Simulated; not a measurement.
# Nb4Ni4Si4, r2SCAN: a self-consistent calculation at fixed positions

Program: an electronic-structure code (development build), plane waves with its own PAW datasets. The cell is a known structure type with other elements put in, then strained and with its atoms displaced. It was generated, and needn't be a real material.

## Input

Lengths are in Å, energies in eV and positions fractional. Keys for the starting density, mixing and convergence are left out.

```yaml
crystal:
  lattice:
    - [6.143379, 0.036045, -0.024909]
    - [0.021461, 3.75384, -0.041967]
    - [-0.028581, -0.080878, 7.400679]
  atoms:
    - { symbol: Nb, position: [0.029899, 0.21245, 0.173643] }
    - { symbol: Nb, position: [0.441574, 0.767605, 0.663931] }
    - { symbol: Nb, position: [0.511329, 0.330799, 0.357638] }
    - { symbol: Nb, position: [0.949748, 0.785861, 0.82921] }
    - { symbol: Ni, position: [0.172932, 0.272888, 0.55169] }
    - { symbol: Ni, position: [0.346962, 0.730131, 0.051796] }
    - { symbol: Ni, position: [0.650259, 0.204772, 0.922048] }
    - { symbol: Ni, position: [0.820958, 0.701484, 0.442319] }
    - { symbol: Si, position: [0.802399, 0.288177, 0.634427] }
    - { symbol: Si, position: [0.729126, 0.757432, 0.109664] }
    - { symbol: Si, position: [0.26987, 0.228691, 0.852588] }
    - { symbol: Si, position: [0.245923, 0.743236, 0.366352] }
kpoints:
  mp_grid: { grid: [3, 5, 3], shift: [0.0, 0.5, 0.0] }
magnetization:
  spin_polarized: false
scf:
  occupations: { method: fermi_dirac }
  lower_state_search: "off"
hamiltonian:
  pseudopotentials: { kind: paw }
  xc: r2scan
basis:
  ecutwfc: 500
```

## Result

- Free energy: -44197.0624 eV per cell, -3683.0885 eV per atom (its zero depends on the PAW datasets)
- Energy extrapolated to zero smearing: -44196.9330 eV per cell
- Valence electrons: 140
- k-points at the start of the run: 23
- Spin: not polarised

Electrons near each atom are the smooth valence density's integral over a sphere (radii in Å: Nb 1.40, Ni 1.38, Si 1.40). The spheres may overlap, only waves up to 11 Å⁻¹ are summed, and the values aren't ionic charges.

| Atom | Electrons |
|---|---|
| Nb 1 | 11.25 |
| Nb 2 | 11.50 |
| Nb 3 | 11.59 |
| Nb 4 | 11.51 |
| Ni 5 | 18.24 |
| Ni 6 | 17.91 |
| Ni 7 | 18.08 |
| Ni 8 | 18.00 |
| Si 9 | 4.00 |
| Si 10 | 3.81 |
| Si 11 | 3.91 |
| Si 12 | 4.15 |

Long-wave Fourier components of the smooth valence density, as the integral over the cell of the density times exp(-iG·r), in electrons:

| h k l | d, Å | Re | Im |
|---|---|---|---|
| 0 0 1 | 7.399 | -3.11 | 3.34 |
| 1 0 0 | 6.143 | -4.11 | -1.85 |
| 1 0 -1 | 4.744 | -10.1 | 3.05 |
| 1 0 1 | 4.708 | -13.1 | -0.16 |
| 0 1 0 | 3.753 | -3.82 | 1.11 |
| 0 0 2 | 3.700 | 27.8 | 5.16 |
| 0 1 -1 | 3.377 | 12.1 | -4.24 |
| 0 1 1 | 3.318 | 11.9 | 9.43 |
| 1 1 0 | 3.219 | -0.69 | 0.14 |
| 1 -1 0 | 3.186 | 4.40 | 3.66 |
| 1 0 -2 | 3.180 | 28.7 | 1.50 |
| 1 0 2 | 3.158 | -37.5 | -5.36 |
| 2 0 0 | 3.071 | -5.98 | 5.26 |
| 1 1 -1 | 2.977 | 43.7 | 8.11 |

This state isn't known to be the ground state. Spin polarisation was switched off, and a magnetic state may lie much lower.
